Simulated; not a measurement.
# Au4Ir6, PBE: a self-consistent calculation at fixed positions

Program: an electronic-structure code (development build), plane waves with its own PAW datasets. The cell is a known structure type with other elements put in, at an estimated volume. It was generated, and needn't be a real material.

## Input

Lengths are in Å, energies in eV and positions fractional. Keys for the starting density, mixing and convergence are left out.

```yaml
crystal:
  lattice:
    - [7.104913, 0.0, 0.0]
    - [0.0, 7.104913, 0.0]
    - [0.0, 0.0, 3.444459]
  atoms:
    - { symbol: Au, position: [0.63399, 0.13399, 0.0] }
    - { symbol: Au, position: [0.86601, 0.63399, 0.0] }
    - { symbol: Au, position: [0.36601, 0.86601, 0.0] }
    - { symbol: Au, position: [0.13399, 0.36601, 0.0] }
    - { symbol: Ir, position: [0.0, 0.0, 0.0] }
    - { symbol: Ir, position: [0.5, 0.5, 0.0] }
    - { symbol: Ir, position: [0.16226, 0.66226, 0.5] }
    - { symbol: Ir, position: [0.33774, 0.16226, 0.5] }
    - { symbol: Ir, position: [0.83774, 0.33774, 0.5] }
    - { symbol: Ir, position: [0.66226, 0.83774, 0.5] }
kpoints:
  mp_grid: { grid: [3, 3, 5], shift: [0.0, 0.0, 0.0] }
magnetization:
  spin_polarized: false
scf:
  occupations: { method: fermi_dirac }
  lower_state_search: "off"
hamiltonian:
  pseudopotentials: { kind: paw }
  xc: pbe
basis:
  ecutwfc: 420
```

## Result

- Free energy: -124199.1708 eV per cell, -12419.9171 eV per atom (its zero depends on the PAW datasets)
- Energy extrapolated to zero smearing: -124198.8454 eV per cell
- Valence electrons: 178
- k-points at the start of the run: 9
- Spin: not polarised

Electrons near each atom are the smooth valence density's integral over a sphere (radii in Å: Au 1.40, Ir 1.40). The spheres may overlap, only waves up to 11 Å⁻¹ are summed, and the values aren't ionic charges.

| Atom | Electrons |
|---|---|
| Au 1 | 18.10 |
| Au 2 | 18.10 |
| Au 3 | 18.10 |
| Au 4 | 18.10 |
| Ir 5 | 15.55 |
| Ir 6 | 15.55 |
| Ir 7 | 15.76 |
| Ir 8 | 15.76 |
| Ir 9 | 15.76 |
| Ir 10 | 15.76 |

Long-wave Fourier components of the smooth valence density, as its integral over the cell times exp(-iG·r), in electrons:

| h k l | d, Å | Re | Im |
|---|---|---|---|
| 1 1 0 | 5.024 | -15.4 | 0.00 |
| 1 -1 0 | 5.024 | -15.4 | 0.00 |
| 0 2 0 | 3.553 | -3.77 | 0.00 |
| 2 0 0 | 3.553 | -3.77 | 0.00 |
| 0 0 1 | 3.445 | 29.4 | 0.00 |
| 1 2 0 | 3.177 | 4.47 | 0.00 |
| 1 -2 0 | 3.177 | -4.47 | 0.00 |
| 2 1 0 | 3.177 | -4.47 | 0.00 |
| 2 -1 0 | 3.177 | 4.47 | 0.00 |
| 1 1 1 | 2.841 | 9.26 | 0.00 |
| 1 1 -1 | 2.841 | 9.26 | 0.00 |
| 1 -1 1 | 2.841 | 9.26 | 0.00 |
| 1 -1 -1 | 2.841 | 9.26 | 0.00 |
| 2 2 0 | 2.512 | 23.2 | 0.00 |

This state isn't known to be the ground state.
